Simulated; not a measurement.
# SbGaRh2, PBE: a self-consistent calculation at fixed positions

Program: an electronic-structure code (development build), plane waves with its own PAW datasets. The cell is a known structure type with other elements put in, then strained and with its atoms displaced. It was generated, and needn't be a real material.

## Input

Lengths are in Å, energies in eV and positions fractional. Keys for the starting density, mixing and convergence are left out.

```yaml
crystal:
  lattice:
    - [-0.019192, 3.195895, 3.188731]
    - [3.167196, 0.001124, 3.168416]
    - [3.166773, 3.175157, 0.001547]
  atoms:
    - { symbol: Sb, position: [0.495081, 0.478586, 0.533815] }
    - { symbol: Ga, position: [0.021572, 0.034971, 0.94382] }
    - { symbol: Rh, position: [0.286826, 0.232684, 0.232732] }
    - { symbol: Rh, position: [0.73023, 0.739485, 0.746625] }
kpoints:
  mp_grid: { grid: [5, 5, 5], shift: [0.0, 0.5, 0.0] }
magnetization:
  spin_polarized: false
scf:
  occupations: { method: fermi_dirac }
  lower_state_search: "off"
hamiltonian:
  pseudopotentials: { kind: paw }
  xc: pbe
basis:
  ecutwfc: 420
```

## Result

- Free energy: -23074.2686 eV per cell, -5768.5672 eV per atom (its zero depends on the PAW datasets)
- Energy extrapolated to zero smearing: -23074.2125 eV per cell
- Valence electrons: 62
- k-points at the start of the run: 63
- Spin: not polarised

Electrons near each atom are the smooth valence density's integral over a sphere (radii in Å: Sb 1.40, Ga 1.40, Rh 1.40). The spheres may overlap, only waves up to 11 Å⁻¹ are summed, and the values aren't ionic charges.

| Atom | Electrons |
|---|---|
| Sb 1 | 13.30 |
| Ga 2 | 12.16 |
| Rh 3 | 16.37 |
| Rh 4 | 16.37 |

Long-wave Fourier components of the smooth valence density, as its integral over the cell times exp(-iG·r), in electrons:

| h k l | d, Å | Re | Im |
|---|---|---|---|
| 1 0 0 | 3.695 | -4.77 | -1.44 |
| 1 1 1 | 3.665 | 2.57 | 0.73 |
| 0 1 0 | 3.663 | 0.14 | -3.51 |
| 0 0 1 | 3.663 | 0.47 | 5.67 |
| 1 0 1 | 3.185 | -4.10 | 0.08 |
| 1 1 0 | 3.178 | -4.34 | -2.50 |
| 0 1 1 | 3.176 | -3.72 | -2.92 |
| 2 1 1 | 2.257 | 29.4 | -0.45 |
| 1 -1 0 | 2.256 | 29.6 | -2.24 |
| 1 0 -1 | 2.253 | 28.5 | -3.77 |
| 1 1 2 | 2.242 | 29.0 | 3.46 |
| 0 1 -1 | 2.242 | 28.3 | -1.47 |
| 1 2 1 | 2.240 | 29.3 | 1.83 |
| 2 0 1 | 1.928 | 5.02 | 1.26 |

This state isn't known to be the ground state.
